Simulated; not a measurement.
# Br6Ir2, LDA: a self-consistent calculation at fixed positions

Program: an electronic-structure code (development build), plane waves with its own PAW datasets. The cell is strained, with displaced atoms. It was generated, and needn't be a real material.

## Input

Lengths are in Å, energies in eV and positions fractional. Keys for the starting density, mixing and convergence are left out.

```yaml
crystal:
  lattice:
    - [6.400904, 0.036268, -0.084327]
    - [3.168847, -5.467205, -0.159601]
    - [2.145629, -0.116759, -6.227846]
  atoms:
    - { symbol: Br, position: [0.413351, 0.657692, 0.229376] }
    - { symbol: Br, position: [0.91138, 0.668858, 0.792394] }
    - { symbol: Br, position: [0.587897, 0.342925, 0.773694] }
    - { symbol: Br, position: [0.08651, 0.376941, 0.236715] }
    - { symbol: Ir, position: [0.185028, 0.657749, 0.002846], spin: 1, spin_axis: [-0.57625, -0.81214, 0.09149] }
    - { symbol: Ir, position: [0.851117, 0.334109, 0.985068], spin: 1, spin_axis: [-0.39201, -0.17485, -0.90319] }
    - { symbol: Br, position: [0.26375, 0.989094, 0.778284] }
    - { symbol: Br, position: [0.766624, 0.979111, 0.229719] }
kpoints:
  mp_grid: { grid: [4, 4, 3], shift: [0.5, 0.5, 0.0] }
magnetization:
  noncollinear: true
  spin_orbit: false
scf:
  occupations: { method: fermi_dirac }
hamiltonian:
  pseudopotentials: { kind: paw }
  xc: lda
basis:
  ecutwfc: 420
```

## Result

- Free energy: -39490.9784 eV per cell, -4936.3723 eV per atom (its zero depends on the PAW datasets)
- Energy extrapolated to zero smearing: -39490.9753 eV per cell
- Valence electrons: 76
- k-points at the start of the run: 24
- Spin: spinor wavefunctions, with every site's spin moment under 0.01 μB

Electrons near each atom are the smooth valence density's integral over a sphere (radii in Å: Br 1.40, Ir 1.40). The spheres may overlap, only waves up to 11 Å⁻¹ are summed, and the values aren't ionic charges.

| Atom | Electrons |
|---|---|
| Br 1 | 6.09 |
| Br 2 | 6.18 |
| Br 3 | 6.09 |
| Br 4 | 6.20 |
| Ir 5 | 16.15 |
| Ir 6 | 15.85 |
| Br 7 | 6.10 |
| Br 8 | 6.02 |

Long-wave Fourier components of the smooth valence density, as the integral over the cell of the density times exp(-iG·r), in electrons:

| h k l | d, Å | Re | Im |
|---|---|---|---|
| 0 0 1 | 6.195 | 34.7 | 0.84 |
| 0 1 0 | 5.481 | -16.6 | 1.62 |
| 1 0 0 | 5.335 | 14.0 | -1.51 |
| 1 1 0 | 5.224 | 12.7 | 0.10 |
| 1 1 1 | 4.806 | 15.9 | 0.28 |
| 1 0 1 | 4.752 | 11.8 | -1.66 |
| 0 1 1 | 4.194 | -11.3 | 1.05 |
| 0 1 -1 | 4.021 | -14.9 | -0.04 |
| 1 0 -1 | 3.578 | 12.8 | -0.92 |
| 1 1 -1 | 3.490 | 7.53 | -1.45 |
| 2 1 1 | 3.162 | 18.1 | -3.27 |
| 1 -1 0 | 3.159 | -20.8 | 2.70 |
| 1 1 2 | 3.130 | 12.0 | -1.45 |
| 0 0 2 | 3.097 | 3.52 | 2.93 |

This state isn't known to be the ground state.
